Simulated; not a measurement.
# Mo2InO8Rb, a composed functional: a self-consistent calculation at fixed positions

Program: an electronic-structure code (development build), plane waves with its own PAW datasets. The cell matches entry 1524298 of the Crystallography Open Database, at 1.021 times its volume per atom.

## Input

Lengths are in Å, energies in eV and positions fractional. Keys for the starting density, mixing and convergence are left out.

```yaml
crystal:
  lattice:
    - [5.8575534, 0.0, 0.0]
    - [-2.9287767, 5.07279027, 0.0]
    - [0.0, 0.0, 7.67614398]
  atoms:
    - { symbol: Mo, position: [0.3333, 0.6667, 0.24013] }
    - { symbol: Mo, position: [0.6667, 0.3333, 0.75987] }
    - { symbol: In, position: [0.0, 0.0, 0.0] }
    - { symbol: O, position: [0.3333, 0.6667, 0.4935] }
    - { symbol: O, position: [0.6667, 0.3333, 0.5065] }
    - { symbol: Rb, position: [0.0, 0.0, 0.5] }
    - { symbol: O, position: [0.151, 0.302, 0.1738] }
    - { symbol: O, position: [0.698, 0.849, 0.1738] }
    - { symbol: O, position: [0.151, 0.849, 0.1738] }
    - { symbol: O, position: [0.302, 0.151, 0.8262] }
    - { symbol: O, position: [0.849, 0.698, 0.8262] }
    - { symbol: O, position: [0.849, 0.151, 0.8262] }
kpoints:
  mp_grid: { grid: [4, 4, 3], shift: [0.0, 0.0, 0.0] }
magnetization:
  spin_polarized: false
scf:
  occupations: { method: fermi_dirac, width: 0.1269 }
  lower_state_search: "off"
hamiltonian:
  pseudopotentials: { kind: paw }
  xc: { exchange: r2scan, correlation: pbesol }
basis:
  ecutwfc: 500
```

## Result

- Free energy: -23414.6391 eV per cell, -1951.2199 eV per atom (its zero depends on the PAW datasets)
- Energy extrapolated to zero smearing: -23414.6391 eV per cell
- Valence electrons: 98
- k-points at the start of the run: 17
- Spin: not polarised

Electrons near each atom are the smooth valence density's integral over a sphere (radii in Å: Mo 1.40, In 1.40, O 0.95, Rb 1.40). The spheres may overlap, only waves up to 11 Å⁻¹ are summed, and the values aren't ionic charges.

| Atom | Electrons |
|---|---|
| Mo 1 | 12.91 |
| Mo 2 | 12.91 |
| In 3 | 12.06 |
| O 4 | 5.51 |
| O 5 | 5.51 |
| Rb 6 | 7.48 |
| O 7 | 5.71 |
| O 8 | 5.71 |
| O 9 | 5.71 |
| O 10 | 5.71 |
| O 11 | 5.71 |
| O 12 | 5.71 |

Long-wave Fourier components of the smooth valence density, as its integral over the cell times exp(-iG·r), in electrons:

| h k l | d, Å | Re | Im |
|---|---|---|---|
| 0 0 1 | 7.676 | 9.68 | 0.00 |
| 1 0 0 | 5.073 | 9.93 | 0.00 |
| 0 1 0 | 5.073 | 9.93 | 0.00 |
| 1 -1 0 | 5.073 | 9.91 | 0.00 |
| 0 1 1 | 4.232 | 35.7 | 0.00 |
| 0 1 -1 | 4.232 | -11.2 | 0.00 |
| 1 0 1 | 4.232 | -11.2 | 0.00 |
| 1 0 -1 | 4.232 | 35.7 | 0.00 |
| 1 -1 1 | 4.232 | 35.7 | 0.00 |
| 1 -1 -1 | 4.232 | -11.2 | 0.00 |
| 0 0 2 | 3.838 | -11.3 | 0.00 |
| 1 0 2 | 3.061 | 4.47 | 0.00 |
| 1 0 -2 | 3.061 | 16.5 | 0.00 |
| 0 1 2 | 3.061 | 16.5 | 0.00 |

This state isn't known to be the ground state.
